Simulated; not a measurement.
# PtLu, a composed functional: a self-consistent calculation at fixed positions

Program: an electronic-structure code (development build), plane waves with its own PAW datasets. The cell is a known structure type with other elements put in, then strained and with its atoms displaced. It was generated, and needn't be a real material.

## Input

Lengths are in Å, energies in eV and positions fractional. Keys for the starting density, mixing and convergence are left out.

```yaml
crystal:
  lattice:
    - [3.508319, 0.08139, 0.126645]
    - [0.08139, 3.482133, 0.059515]
    - [0.126645, 0.059515, 3.380399]
  atoms:
    - { symbol: Pt, position: [0.503667, 0.464133, 0.503445] }
    - { symbol: Lu, position: [0.024934, 0.94243, 0.948629] }
kpoints:
  mp_grid: { grid: [3, 3, 3], shift: [0, 0, 0] }
magnetization:
  spin_polarized: false
scf:
  occupations: { method: fermi_dirac }
hamiltonian:
  pseudopotentials: { kind: paw }
  xc: { preset: r2scan0, exx: 0.373 }
basis:
  ecutwfc: 500
```

## Result

The hybrid ran on the mesh above. Its free energy and density were then corrected to a 5×5×5 mesh, by adding the change that an r2SCAN run showed between the two meshes.

- Free energy: -27270.8434 eV per cell, -13635.4217 eV per atom (its zero depends on the PAW datasets)
- Valence electrons: 43
- k-points at the start of the run: 14
- Spin: not polarised

Electrons near each atom are the smooth valence density's integral over a sphere (radii in Å: Pt 1.40, Lu 1.40). The spheres may overlap, only waves up to 11 Å⁻¹ are summed, and the values aren't ionic charges.

| Atom | Electrons |
|---|---|
| Pt 1 | 17.11 |
| Lu 2 | 22.84 |

Long-wave Fourier components of the smooth valence density, as its integral over the cell times exp(-iG·r), in electrons:

| h k l | d, Å | Re | Im |
|---|---|---|---|
| 1 0 0 | 3.498 | 5.94 | -2.64 |
| 0 1 0 | 3.478 | 5.25 | 3.81 |
| 0 0 1 | 3.372 | 5.19 | 6.10 |
| 1 1 0 | 2.523 | 23.8 | 4.94 |
| 1 0 1 | 2.521 | 24.1 | 2.12 |
| 0 1 1 | 2.461 | 20.2 | 11.3 |
| 1 -1 0 | 2.413 | 21.1 | -9.43 |
| 0 1 -1 | 2.383 | 22.8 | 2.62 |
| 1 0 -1 | 2.345 | 21.1 | -6.68 |
| 1 1 1 | 2.098 | 4.73 | 5.44 |
| 1 -1 1 | 1.989 | 6.31 | -0.78 |
| 1 1 -1 | 1.951 | 6.36 | -2.78 |
| 1 -1 -1 | 1.937 | 2.38 | -7.76 |
| 2 0 0 | 1.749 | 15.1 | -3.53 |

This state isn't known to be the ground state.
